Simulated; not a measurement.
# CoSrO3, HSE06: a self-consistent calculation at fixed positions

Program: an electronic-structure code (development build), plane waves with its own PAW datasets. The cell is a known structure type with other elements put in, at an estimated volume. It was generated, and needn't be a real material.

## Input

Lengths are in Å, energies in eV and positions fractional. Keys for the starting density, mixing and convergence are left out.

```yaml
crystal:
  lattice:
    - [4.000503, 0.0, 0.0]
    - [0.0, 4.000503, 0.0]
    - [0.0, 0.0, 4.000503]
  atoms:
    - { symbol: Co, position: [0.0, 0.0, 0.0], spin: 3.0 }
    - { symbol: Sr, position: [0.5, 0.5, 0.5], spin: 0.0 }
    - { symbol: O, position: [0.5, 0.0, 0.0], spin: 0.0 }
    - { symbol: O, position: [0.0, 0.5, 0.0], spin: 0.0 }
    - { symbol: O, position: [0.0, 0.0, 0.5], spin: 0.0 }
kpoints:
  mp_grid: { grid: [5, 5, 5], shift: [0, 0, 0] }
magnetization:
  spin_polarized: true
scf:
  occupations: { method: fermi_dirac }
hamiltonian:
  pseudopotentials: { kind: paw }
  xc: hse06
basis:
  ecutwfc: 420
```

## Result

- Free energy: -10372.9341 eV per cell, -2074.5868 eV per atom (its zero depends on the PAW datasets)
- Energy extrapolated to zero smearing: -10372.9203 eV per cell
- Valence electrons: 45
- k-points at the start of the run: 10
- Spin: collinear
- Total spin moment of the cell: about 3.3 μB

Electrons near each atom are the smooth valence density's integral over a sphere (radii in Å: Co 1.39, Sr 1.40, O 0.95). The spheres may overlap, only waves up to 11 Å⁻¹ are summed, and the values aren't ionic charges. The spin moments are the program's own, from other spheres that don't overlap.

| Atom | Electrons | Spin moment, μB |
|---|---|---|
| Co 1 | 16.75 | 2.82 |
| Sr 2 | 7.91 | 0.00 |
| O 3 | 5.63 | -0.08 |
| O 4 | 5.63 | 0.21 |
| O 5 | 5.63 | 0.21 |

Long-wave Fourier components of the smooth valence density, as its integral over the cell times exp(-iG·r), in electrons:

| h k l | d, Å | Re | Im |
|---|---|---|---|
| 0 0 1 | 4.000 | 12.8 | 0.00 |
| 0 1 0 | 4.000 | 12.8 | 0.00 |
| 1 0 0 | 4.000 | 12.7 | 0.00 |
| 0 1 1 | 2.829 | 11.9 | 0.00 |
| 0 1 -1 | 2.829 | 11.7 | 0.00 |
| 1 0 1 | 2.829 | 11.8 | 0.00 |
| 1 0 -1 | 2.829 | 11.8 | 0.00 |
| 1 1 0 | 2.829 | 11.8 | 0.00 |
| 1 -1 0 | 2.829 | 11.8 | 0.00 |
| 1 1 1 | 2.310 | -3.38 | 0.00 |
| 1 1 -1 | 2.310 | -3.44 | 0.00 |
| 1 -1 1 | 2.310 | -3.44 | 0.00 |
| 1 -1 -1 | 2.310 | -3.38 | 0.00 |
| 0 0 2 | 2.000 | 20.7 | 0.00 |

This state isn't known to be the ground state. A hybrid can settle in a wrong state on a partly filled d or f shell, so these values are doubtful.
